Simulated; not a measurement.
# CeAu2In, PBE: a self-consistent calculation at fixed positions

Program: an electronic-structure code (development build), plane waves with its own PAW datasets. The cell is strained, with displaced atoms. It was generated, and needn't be a real material.

## Input

Lengths are in Å, energies in eV and positions fractional. Keys for the starting density, mixing and convergence are left out.

```yaml
crystal:
  lattice:
    - [0.111821, 3.412428, 3.510631]
    - [3.438949, 0.047477, 3.574974]
    - [3.463311, 3.501133, 0.023115]
  atoms:
    - { symbol: Ce, position: [0.06842, 0.016567, 0.905382] }
    - { symbol: Au, position: [0.302959, 0.236001, 0.249011] }
    - { symbol: Au, position: [0.747135, 0.718888, 0.770494] }
    - { symbol: In, position: [0.474073, 0.490044, 0.536717] }
kpoints:
  mp_grid: { grid: [5, 5, 5], shift: [0.5, 0.5, 0.5] }
magnetization:
  spin_polarized: false
scf:
  occupations: { method: fermi_dirac }
  lower_state_search: "off"
hamiltonian:
  pseudopotentials: { kind: paw }
  xc: pbe
basis:
  ecutwfc: 420
```

## Result

- Free energy: -38473.3456 eV per cell, -9618.3364 eV per atom (its zero depends on the PAW datasets)
- Energy extrapolated to zero smearing: -38473.2567 eV per cell
- Valence electrons: 63
- k-points at the start of the run: 63
- Spin: not polarised

Electrons near each atom are the smooth valence density's integral over a sphere (radii in Å: Ce 1.40, Au 1.40, In 1.40). The spheres may overlap, only waves up to 11 Å⁻¹ are summed, and the values aren't ionic charges.

| Atom | Electrons |
|---|---|
| Ce 1 | 9.60 |
| Au 2 | 18.00 |
| Au 3 | 18.03 |
| In 4 | 11.57 |

Long-wave Fourier components of the smooth valence density, as its integral over the cell times exp(-iG·r), in electrons:

| h k l | d, Å | Re | Im |
|---|---|---|---|
| 1 1 1 | 4.057 | 2.11 | 0.12 |
| 0 0 1 | 4.021 | -1.56 | 5.87 |
| 0 1 0 | 3.979 | -4.08 | -1.50 |
| 1 0 0 | 3.883 | -7.94 | -3.47 |
| 1 1 0 | 3.530 | -12.5 | -0.70 |
| 1 0 1 | 3.431 | -11.4 | 6.00 |
| 0 1 1 | 3.392 | -12.7 | -0.84 |
| 1 2 1 | 2.478 | 27.9 | 1.43 |
| 0 1 -1 | 2.476 | 26.9 | 3.70 |
| 1 1 2 | 2.462 | 27.1 | -2.24 |
| 2 1 1 | 2.445 | 26.1 | -4.22 |
| 1 0 -1 | 2.415 | 24.9 | -1.79 |
| 1 -1 0 | 2.365 | 25.5 | -5.54 |
| 2 2 1 | 2.131 | -9.24 | -1.52 |

This state isn't known to be the ground state.
